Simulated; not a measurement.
# P4I7, RPBE: a self-consistent calculation at fixed positions

Program: an electronic-structure code (development build), plane waves with its own PAW datasets. The cell is a crystal's, with a point defect. It was generated, and needn't be a real material.

## Input

Lengths are in Å, energies in eV and positions fractional. Keys for the starting density, mixing and convergence are left out.

```yaml
crystal:
  lattice:
    - [8.737427, 0.009014, -0.018845]
    - [0.993319, 6.85124, -0.004423]
    - [1.987164, 0.882023, 6.86086]
  atoms:
    - { symbol: P, position: [0.314603, 0.130665, 0.961092] }
    - { symbol: P, position: [0.810948, 0.106864, 0.981375] }
    - { symbol: P, position: [0.191403, 0.872199, 0.019055] }
    - { symbol: P, position: [0.690585, 0.854114, 0.031322] }
    - { symbol: I, position: [0.207273, 0.271343, 0.661025] }
    - { symbol: I, position: [0.723046, 0.221703, 0.65357] }
    - { symbol: I, position: [0.266967, 0.764978, 0.3344] }
    - { symbol: I, position: [0.770343, 0.771393, 0.346461] }
    - { symbol: I, position: [0.094163, 0.283923, 0.200142] }
    - { symbol: I, position: [0.614976, 0.291718, 0.179139] }
    - { symbol: I, position: [0.886148, 0.673688, 0.806622] }
kpoints:
  mp_grid: { grid: [2, 3, 3], shift: [0.0, 0.0, 0.5] }
magnetization:
  spin_polarized: false
scf:
  occupations: { method: cold, width: 0.1125 }
  lower_state_search: "off"
hamiltonian:
  pseudopotentials: { kind: paw }
  xc: rpbe
total_charge: -2
basis:
  ecutwfc: 420
```

## Result

- Free energy: -55676.6488 eV per cell, -5061.5135 eV per atom (its zero depends on the PAW datasets)
- Energy extrapolated to zero smearing: -55676.6430 eV per cell
- Valence electrons: 141
- k-points at the start of the run: 10
- Spin: not polarised

Electrons near each atom are the smooth valence density's integral over a sphere (radii in Å: P 1.39, I 1.40). The spheres may overlap, only waves up to 11 Å⁻¹ are summed, and the values aren't ionic charges.

| Atom | Electrons |
|---|---|
| P 1 | 4.62 |
| P 2 | 4.84 |
| P 3 | 4.55 |
| P 4 | 4.81 |
| I 5 | 15.14 |
| I 6 | 15.16 |
| I 7 | 15.16 |
| I 8 | 15.17 |
| I 9 | 15.21 |
| I 10 | 15.26 |
| I 11 | 15.21 |

Long-wave Fourier components of the smooth valence density, as its integral over the cell times exp(-iG·r), in electrons:

| h k l | d, Å | Re | Im |
|---|---|---|---|
| 1 0 0 | 8.355 | 14.9 | 12.2 |
| 0 0 1 | 6.865 | -0.43 | -13.9 |
| 0 1 0 | 6.795 | 1.33 | -15.1 |
| 1 0 1 | 6.134 | -6.00 | 12.9 |
| 1 1 0 | 5.568 | -12.5 | 7.13 |
| 0 1 1 | 5.168 | 14.1 | -6.74 |
| 1 1 1 | 5.059 | -10.8 | -14.8 |
| 1 -1 0 | 5.018 | 1.72 | -7.16 |
| 1 0 -1 | 4.740 | 9.12 | -5.81 |
| 0 1 -1 | 4.550 | -8.75 | -2.59 |
| 2 0 0 | 4.178 | -47.7 | -16.5 |
| 1 -1 1 | 4.174 | 9.65 | -5.04 |
| 2 0 1 | 4.062 | -0.88 | -4.51 |
| 1 -1 -1 | 3.939 | -7.99 | -11.3 |

This state isn't known to be the ground state.
